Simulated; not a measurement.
# Sr2HMo, r2SCAN: a self-consistent calculation at fixed positions

Program: an electronic-structure code (development build), plane waves with its own PAW datasets. The cell is a crystal's, with a point defect. It was generated, and needn't be a real material.

## Input

Lengths are in Å, energies in eV and positions fractional. Keys for the starting density, mixing and convergence are left out.

```yaml
crystal:
  lattice:
    - [-2.855819, 0.051447, 2.95215]
    - [2.7463, 0.035866, 2.842631]
    - [-0.015581, 5.664937, 0.087313]
  atoms:
    - { symbol: Sr, position: [0.005196, 0.993006, 0.002284] }
    - { symbol: Sr, position: [0.493728, 0.507862, 0.498257] }
    - { symbol: H, position: [0.016705, 0.989955, 0.490804] }
    - { symbol: Mo, position: [0.503795, 0.496627, 0.00294] }
kpoints:
  mp_grid: { grid: [5, 5, 3], shift: [0.0, 0.0, 0.0] }
magnetization:
  spin_polarized: false
scf:
  occupations: { method: gaussian, width: 0.0512 }
  lower_state_search: "off"
hamiltonian:
  pseudopotentials: { kind: paw }
  xc: r2scan
basis:
  ecutwfc: 500
```

## Result

- Free energy: -12089.3296 eV per cell, -3022.3324 eV per atom (its zero depends on the PAW datasets)
- Energy extrapolated to zero smearing: -12089.3270 eV per cell
- Valence electrons: 35
- k-points at the start of the run: 38
- Spin: not polarised

Electrons near each atom are the smooth valence density's integral over a sphere (radii in Å: Sr 1.40, H 0.66, Mo 1.40). The spheres may overlap, only waves up to 11 Å⁻¹ are summed, and the values aren't ionic charges.

| Atom | Electrons |
|---|---|
| Sr 1 | 8.33 |
| Sr 2 | 8.15 |
| H 3 | 0.61 |
| Mo 4 | 12.72 |

Long-wave Fourier components of the smooth valence density, as its integral over the cell times exp(-iG·r), in electrons:

| h k l | d, Å | Re | Im |
|---|---|---|---|
| 0 0 1 | 5.663 | 10.9 | -0.47 |
| 1 0 0 | 4.104 | -9.14 | -0.32 |
| 0 1 0 | 3.950 | -8.90 | 0.43 |
| 1 0 1 | 3.363 | 0.95 | 0.43 |
| 1 0 -1 | 3.284 | 0.92 | 0.24 |
| 0 1 1 | 3.266 | 0.89 | -0.17 |
| 0 1 -1 | 3.213 | 0.85 | -0.35 |
| 1 1 0 | 2.895 | 17.0 | -0.05 |
| 0 0 2 | 2.832 | 16.4 | -0.21 |
| 1 -1 0 | 2.800 | 16.3 | -0.38 |
| 1 1 1 | 2.610 | 5.80 | -0.17 |
| 1 1 -1 | 2.546 | 5.65 | 0.34 |
| 1 -1 1 | 2.514 | 5.50 | -1.00 |
| 1 -1 -1 | 2.505 | 5.50 | -0.51 |

This state isn't known to be the ground state.
